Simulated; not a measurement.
# AuGe2Ca5Se5, BLYP: a self-consistent calculation at fixed positions

Program: an electronic-structure code (development build), plane waves with its own PAW datasets. The cell is a stack of two films. It was generated, and needn't be a real material.

## Input

Lengths are in Å, energies in eV and positions fractional. Keys for the starting density, mixing and convergence are left out.

```yaml
crystal:
  lattice:
    - [3.737942, 0.103661, -0.000699]
    - [-0.112147, -4.195989, 0.042322]
    - [-0.003459, -0.191505, 19.374605]
  atoms:
    - { symbol: Au, position: [0.89057, 0.232146, 0.084076] }
    - { symbol: Ge, position: [0.312924, 0.923112, 0.033008] }
    - { symbol: Ge, position: [0.412752, 0.521555, 0.127195] }
    - { symbol: Ca, position: [0.915375, 0.018458, 0.253086] }
    - { symbol: Ca, position: [0.399194, 0.530517, 0.41192] }
    - { symbol: Ca, position: [0.878562, 0.016849, 0.576746] }
    - { symbol: Ca, position: [0.430971, 0.52902, 0.734561] }
    - { symbol: Ca, position: [0.899358, 0.030143, 0.898255] }
    - { symbol: Se, position: [0.37726, 0.511652, 0.249668] }
    - { symbol: Se, position: [0.880091, 0.024053, 0.415102] }
    - { symbol: Se, position: [0.38957, 0.516259, 0.574422] }
    - { symbol: Se, position: [0.900599, 0.031218, 0.734837] }
    - { symbol: Se, position: [0.379196, 0.504232, 0.897535] }
kpoints:
  mp_grid: { grid: [5, 4, 1], shift: [0.0, 0.5, 0.5] }
magnetization:
  spin_polarized: false
scf:
  occupations: { method: gaussian, width: 0.0189 }
hamiltonian:
  pseudopotentials: { kind: paw }
  xc: blyp
basis:
  ecutwfc: 420
```

## Result

- Free energy: -58317.0603 eV per cell, -4485.9277 eV per atom (its zero depends on the PAW datasets)
- Energy extrapolated to zero smearing: -58317.0603 eV per cell
- Valence electrons: 177
- k-points at the start of the run: 10
- Spin: not polarised

Electrons near each atom are the smooth valence density's integral over a sphere (radii in Å: Au 1.40, Ge 1.40, Ca 1.40, Se 1.40). The spheres may overlap, only waves up to 11 Å⁻¹ are summed, and the values aren't ionic charges.

| Atom | Electrons |
|---|---|
| Au 1 | 18.19 |
| Ge 2 | 13.07 |
| Ge 3 | 13.33 |
| Ca 4 | 8.56 |
| Ca 5 | 8.54 |
| Ca 6 | 8.53 |
| Ca 7 | 8.55 |
| Ca 8 | 8.55 |
| Se 9 | 15.33 |
| Se 10 | 15.23 |
| Se 11 | 15.23 |
| Se 12 | 15.24 |
| Se 13 | 15.20 |

Long-wave Fourier components of the smooth valence density, as its integral over the cell times exp(-iG·r), in electrons:

| h k l | d, Å | Re | Im |
|---|---|---|---|
| 0 0 1 | 19.372 | 12.5 | -8.46 |
| 0 0 2 | 9.686 | 4.97 | -13.5 |
| 0 0 3 | 6.457 | -2.67 | -10.7 |
| 0 0 4 | 4.843 | -7.47 | -4.99 |
| 0 1 0 | 4.191 | -5.78 | -9.96 |
| 0 1 1 | 4.113 | -5.74 | 0.74 |
| 0 1 -1 | 4.079 | 1.62 | -14.5 |
| 0 1 2 | 3.874 | 0.98 | 7.25 |
| 0 0 5 | 3.874 | -11.6 | -5.94 |
| 0 1 -2 | 3.818 | 14.8 | -9.96 |
| 1 0 0 | 3.734 | -6.55 | -11.1 |
| 1 0 1 | 3.667 | -8.57 | -8.04 |
| 1 0 -1 | 3.666 | 1.11 | -14.4 |
| 0 1 3 | 3.548 | 9.46 | -25.0 |

This state isn't known to be the ground state.
